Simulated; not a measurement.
# DyBr6LaRb2, a composed functional: a self-consistent calculation at fixed positions

Program: an electronic-structure code (development build), plane waves with its own PAW datasets. The cell is a known structure type with other elements put in, then strained and with its atoms displaced. It was generated, and needn't be a real material.

## Input

Lengths are in Å, energies in eV and positions fractional. Keys for the starting density, mixing and convergence are left out.

```yaml
crystal:
  lattice:
    - [-0.064707, 7.749063, -0.003004]
    - [7.824945, -0.064707, -0.035281]
    - [3.905396, 3.84433, -5.624733]
  atoms:
    - { symbol: Dy, position: [0.03748, 0.017747, 0.997595] }
    - { symbol: Br, position: [0.256171, 0.264275, 0.509661] }
    - { symbol: Br, position: [0.782286, 0.740086, 0.46376] }
    - { symbol: La, position: [0.476976, 0.501017, 0.024763] }
    - { symbol: Br, position: [0.278732, 0.281502, 0.975446] }
    - { symbol: Br, position: [0.258804, 0.733217, 0.032721] }
    - { symbol: Br, position: [0.76698, 0.771194, 0.950831] }
    - { symbol: Br, position: [0.729176, 0.246798, 0.07297] }
    - { symbol: Rb, position: [0.757491, 0.255692, 0.510901] }
    - { symbol: Rb, position: [0.270696, 0.792841, 0.503965] }
kpoints:
  mp_grid: { grid: [3, 3, 3], shift: [0.5, 0.0, 0.5] }
magnetization:
  spin_polarized: false
scf:
  occupations: { method: fermi_dirac }
  lower_state_search: standard
hamiltonian:
  pseudopotentials: { kind: paw }
  xc: { exchange: r2scan, correlation: pbesol }
basis:
  ecutwfc: 500
```

## Result

- Free energy: -40281.0850 eV per cell, -4028.1085 eV per atom (its zero depends on the PAW datasets)
- Energy extrapolated to zero smearing: -40280.8504 eV per cell
- Valence electrons: 91
- k-points at the start of the run: 14
- Spin: not polarised

Electrons near each atom are the smooth valence density's integral over a sphere (radii in Å: Dy 1.40, Br 1.40, La 1.40, Rb 1.40). The spheres may overlap, only waves up to 11 Å⁻¹ are summed, and the values aren't ionic charges.

| Atom | Electrons |
|---|---|
| Dy 1 | 18.04 |
| Br 2 | 6.26 |
| Br 3 | 6.22 |
| La 4 | 8.55 |
| Br 5 | 6.35 |
| Br 6 | 6.34 |
| Br 7 | 6.24 |
| Br 8 | 6.21 |
| Rb 9 | 7.45 |
| Rb 10 | 7.44 |

Long-wave Fourier components of the smooth valence density, as its integral over the cell times exp(-iG·r), in electrons:

| h k l | d, Å | Re | Im |
|---|---|---|---|
| 0 1 1 | 6.443 | 7.18 | 0.54 |
| 0 1 0 | 6.389 | 8.93 | -2.12 |
| 1 0 1 | 6.377 | 8.77 | -4.02 |
| 1 0 0 | 6.371 | 7.58 | -5.27 |
| 0 0 1 | 5.605 | 21.4 | -2.31 |
| 1 -1 0 | 5.552 | 22.0 | -2.46 |
| 1 1 1 | 5.460 | 21.6 | -4.07 |
| 1 -1 -1 | 3.956 | 23.7 | -1.80 |
| 1 -1 1 | 3.933 | 23.2 | 3.88 |
| 1 1 2 | 3.925 | 20.8 | -15.3 |
| 0 2 1 | 3.912 | 21.9 | -4.74 |
| 1 1 0 | 3.898 | 22.0 | -2.24 |
| 2 0 1 | 3.874 | 21.3 | -6.89 |
| 0 1 2 | 3.384 | 4.23 | 0.68 |

This state isn't known to be the ground state.
